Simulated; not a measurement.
# Au2Ge2Li4S8, PBE: a self-consistent calculation at fixed positions

Program: an electronic-structure code (development build), plane waves with its own PAW datasets. The cell is a known structure type with other elements put in, then strained and with its atoms displaced. It was generated, and needn't be a real material.

## Input

Lengths are in Å, energies in eV and positions fractional. Keys for the starting density, mixing and convergence are left out.

```yaml
crystal:
  lattice:
    - [7.730221, 0.000947, -0.083678]
    - [0.000838, 6.914226, -0.099184]
    - [-0.068877, -0.09222, 6.258287]
  atoms:
    - { symbol: Au, position: [0.995003, 0.857004, 0.367333] }
    - { symbol: Au, position: [0.501385, 0.156, 0.875578] }
    - { symbol: Ge, position: [0.506772, 0.810685, 0.372215] }
    - { symbol: Ge, position: [0.993203, 0.170605, 0.878373] }
    - { symbol: Li, position: [0.769841, 0.670905, 0.866736] }
    - { symbol: Li, position: [0.74672, 0.327924, 0.364532] }
    - { symbol: Li, position: [0.240324, 0.677436, 0.881803] }
    - { symbol: Li, position: [0.248248, 0.328793, 0.363481] }
    - { symbol: S, position: [0.991367, 0.859345, 0.769912] }
    - { symbol: S, position: [0.510267, 0.144698, 0.278929] }
    - { symbol: S, position: [0.729417, 0.673202, 0.252151] }
    - { symbol: S, position: [0.776647, 0.317528, 0.771126] }
    - { symbol: S, position: [0.263724, 0.677534, 0.269833] }
    - { symbol: S, position: [0.246582, 0.328232, 0.765797] }
    - { symbol: S, position: [0.503879, 0.797944, 0.724163] }
    - { symbol: S, position: [0.997097, 0.184273, 0.216823] }
kpoints:
  mp_grid: { grid: [3, 3, 3], shift: [0.0, 0.5, 0.5] }
magnetization:
  spin_polarized: false
scf:
  occupations: { method: fermi_dirac }
  lower_state_search: "off"
hamiltonian:
  pseudopotentials: { kind: paw }
  xc: pbe
basis:
  ecutwfc: 420
```

## Result

- Free energy: -42932.5038 eV per cell, -2683.2815 eV per atom (its zero depends on the PAW datasets)
- Energy extrapolated to zero smearing: -42932.3234 eV per cell
- Valence electrons: 126
- k-points at the start of the run: 14
- Spin: not polarised

Electrons near each atom are the smooth valence density's integral over a sphere (radii in Å: Au 1.40, Ge 1.40, Li 1.40, S 1.32). The spheres may overlap, only waves up to 11 Å⁻¹ are summed, and the values aren't ionic charges.

| Atom | Electrons |
|---|---|
| Au 1 | 17.80 |
| Au 2 | 17.76 |
| Ge 3 | 13.43 |
| Ge 4 | 13.55 |
| Li 5 | 2.98 |
| Li 6 | 2.92 |
| Li 7 | 2.84 |
| Li 8 | 2.83 |
| S 9 | 5.39 |
| S 10 | 5.29 |
| S 11 | 5.48 |
| S 12 | 5.51 |
| S 13 | 5.42 |
| S 14 | 5.32 |
| S 15 | 5.37 |
| S 16 | 5.52 |

Long-wave Fourier components of the smooth valence density, as its integral over the cell times exp(-iG·r), in electrons:

| h k l | d, Å | Re | Im |
|---|---|---|---|
| 1 0 0 | 7.729 | 0.30 | 2.54 |
| 0 1 0 | 6.912 | 27.1 | -0.07 |
| 0 0 1 | 6.255 | 1.62 | -1.10 |
| 1 -1 0 | 5.153 | 2.87 | -0.03 |
| 1 1 0 | 5.152 | 2.74 | 2.77 |
| 1 0 -1 | 4.915 | -1.69 | 4.08 |
| 1 0 1 | 4.811 | -1.22 | -3.59 |
| 0 1 -1 | 4.707 | -26.9 | -27.9 |
| 0 1 1 | 4.572 | 27.5 | -28.4 |
| 1 1 -1 | 4.049 | -2.23 | 4.62 |
| 1 -1 1 | 3.991 | -3.88 | -5.90 |
| 1 -1 -1 | 3.963 | -5.40 | 3.50 |
| 1 1 1 | 3.908 | -3.99 | -3.35 |
| 2 0 0 | 3.864 | 41.0 | 1.42 |

This state isn't known to be the ground state.
